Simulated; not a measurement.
# Er4InSn4Ni2, PBE: a self-consistent calculation at fixed positions

Program: an electronic-structure code (development build), plane waves with its own PAW datasets. The cell is a known structure type with other elements put in, then strained and with its atoms displaced. It was generated, and needn't be a real material.

## Input

Lengths are in Å, energies in eV and positions fractional. Keys for the starting density, mixing and convergence are left out.

```yaml
crystal:
  lattice:
    - [-0.027196, 4.495954, 0.045531]
    - [8.20625, -2.297697, 0.016873]
    - [2.327283, -0.086157, -7.13871]
  atoms:
    - { symbol: Er, position: [0.397613, 0.803081, 0.38188] }
    - { symbol: Er, position: [0.583574, 0.193563, 0.604452] }
    - { symbol: Er, position: [0.385972, 0.698298, 0.964781] }
    - { symbol: Er, position: [0.62275, 0.311944, 0.070512] }
    - { symbol: In, position: [0.996226, 0.012589, 0.993359] }
    - { symbol: Sn, position: [0.180308, 0.385431, 0.760959] }
    - { symbol: Sn, position: [0.79954, 0.611183, 0.269946] }
    - { symbol: Sn, position: [0.081019, 0.124114, 0.312164] }
    - { symbol: Sn, position: [0.946091, 0.867185, 0.68308] }
    - { symbol: Ni, position: [0.229515, 0.448067, 0.360403] }
    - { symbol: Ni, position: [0.787288, 0.576864, 0.648641] }
kpoints:
  mp_grid: { grid: [4, 3, 3], shift: [0.0, 0.0, 0.5] }
magnetization:
  spin_polarized: false
scf:
  occupations: { method: fermi_dirac }
  lower_state_search: "off"
hamiltonian:
  pseudopotentials: { kind: paw }
  xc: pbe
basis:
  ecutwfc: 420
```

## Result

- Free energy: -89723.9373 eV per cell, -8156.7216 eV per atom (its zero depends on the PAW datasets)
- Energy extrapolated to zero smearing: -89722.7772 eV per cell
- Valence electrons: 193
- k-points at the start of the run: 19
- Spin: not polarised

Electrons near each atom are the smooth valence density's integral over a sphere (radii in Å: Er 1.40, In 1.40, Sn 1.40, Ni 1.38). The spheres may overlap, only waves up to 11 Å⁻¹ are summed, and the values aren't ionic charges.

| Atom | Electrons |
|---|---|
| Er 1 | 20.00 |
| Er 2 | 19.96 |
| Er 3 | 20.01 |
| Er 4 | 20.03 |
| In 5 | 11.49 |
| Sn 6 | 12.37 |
| Sn 7 | 12.48 |
| Sn 8 | 12.43 |
| Sn 9 | 12.41 |
| Ni 10 | 17.50 |
| Ni 11 | 17.50 |

Long-wave Fourier components of the smooth valence density, as its integral over the cell times exp(-iG·r), in electrons:

| h k l | d, Å | Re | Im |
|---|---|---|---|
| 0 1 0 | 7.801 | -22.0 | 2.42 |
| 0 0 1 | 7.149 | -13.0 | -4.53 |
| 0 1 1 | 6.318 | 2.33 | 0.55 |
| 0 1 -1 | 4.615 | 0.85 | -3.05 |
| 1 -1 0 | 4.325 | 1.64 | -2.07 |
| 1 0 0 | 4.313 | -12.9 | -2.25 |
| 0 2 1 | 3.971 | -7.36 | 3.52 |
| 0 2 0 | 3.901 | -19.4 | -3.64 |
| 1 -1 -1 | 3.884 | -8.01 | 3.49 |
| 1 0 1 | 3.804 | -20.2 | 6.32 |
| 0 1 2 | 3.706 | -14.2 | -0.58 |
| 1 0 -1 | 3.591 | 13.7 | -5.45 |
| 0 0 2 | 3.574 | 0.46 | -0.73 |
| 1 -1 1 | 3.541 | 19.8 | 7.17 |

This state isn't known to be the ground state.
